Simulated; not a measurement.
# DyBr6LiRb2, PBE: a self-consistent calculation at fixed positions

Program: an electronic-structure code (development build), plane waves with its own PAW datasets. The cell is strained, with displaced atoms. It was generated, and needn't be a real material.

## Input

Lengths are in Å, energies in eV and positions fractional. Keys for the starting density, mixing and convergence are left out.

```yaml
crystal:
  lattice:
    - [-0.015128, 7.618451, 0.004519]
    - [7.730573, -0.015128, -0.007772]
    - [3.863291, 3.798424, -5.511306]
  atoms:
    - { symbol: Dy, position: [0.002231, 0.99336, 0.014643] }
    - { symbol: Br, position: [0.289802, 0.242136, 0.496935] }
    - { symbol: Br, position: [0.749457, 0.767018, 0.494338] }
    - { symbol: Li, position: [0.507178, 0.50405, 0.971516] }
    - { symbol: Br, position: [0.268708, 0.273636, 0.01823] }
    - { symbol: Br, position: [0.224188, 0.700957, 0.081251] }
    - { symbol: Br, position: [0.740274, 0.760916, 0.006391] }
    - { symbol: Br, position: [0.771455, 0.293534, 0.997805] }
    - { symbol: Rb, position: [0.764882, 0.254206, 0.504439] }
    - { symbol: Rb, position: [0.25676, 0.767606, 0.481554] }
kpoints:
  mp_grid: { grid: [3, 3, 3], shift: [0.5, 0.5, 0.0] }
magnetization:
  spin_polarized: false
scf:
  occupations: { method: fermi_dirac }
  lower_state_search: "off"
hamiltonian:
  pseudopotentials: { kind: paw }
  xc: pbe
basis:
  ecutwfc: 420
```

## Result

- Free energy: -34057.1018 eV per cell, -3405.7102 eV per atom (its zero depends on the PAW datasets)
- Energy extrapolated to zero smearing: -34056.6638 eV per cell
- Valence electrons: 83
- k-points at the start of the run: 14
- Spin: not polarised

Electrons near each atom are the smooth valence density's integral over a sphere (radii in Å: Dy 1.40, Br 1.40, Li 1.40, Rb 1.40). The spheres may overlap, only waves up to 11 Å⁻¹ are summed, and the values aren't ionic charges.

| Atom | Electrons |
|---|---|
| Dy 1 | 17.82 |
| Br 2 | 6.08 |
| Br 3 | 6.15 |
| Li 4 | 2.78 |
| Br 5 | 6.12 |
| Br 6 | 6.11 |
| Br 7 | 6.11 |
| Br 8 | 6.09 |
| Rb 9 | 7.43 |
| Rb 10 | 7.43 |

Long-wave Fourier components of the smooth valence density, as its integral over the cell times exp(-iG·r), in electrons:

| h k l | d, Å | Re | Im |
|---|---|---|---|
| 0 1 1 | 6.335 | 13.4 | -1.03 |
| 0 1 0 | 6.322 | 12.6 | 0.65 |
| 1 0 0 | 6.270 | 14.5 | 0.04 |
| 1 0 1 | 6.263 | 12.3 | -1.80 |
| 0 0 1 | 5.510 | 15.8 | -5.48 |
| 1 -1 0 | 5.437 | 16.2 | -1.10 |
| 1 1 1 | 5.416 | 16.4 | -0.91 |
| 1 -1 -1 | 3.874 | 19.5 | -0.07 |
| 1 -1 1 | 3.866 | 19.9 | 1.15 |
| 0 2 1 | 3.865 | 19.9 | 3.07 |
| 1 1 2 | 3.863 | 18.4 | -2.70 |
| 1 1 0 | 3.861 | 18.4 | 1.48 |
| 2 0 1 | 3.809 | 18.7 | -1.33 |
| 0 1 2 | 3.320 | 11.6 | -3.13 |

This state isn't known to be the ground state.
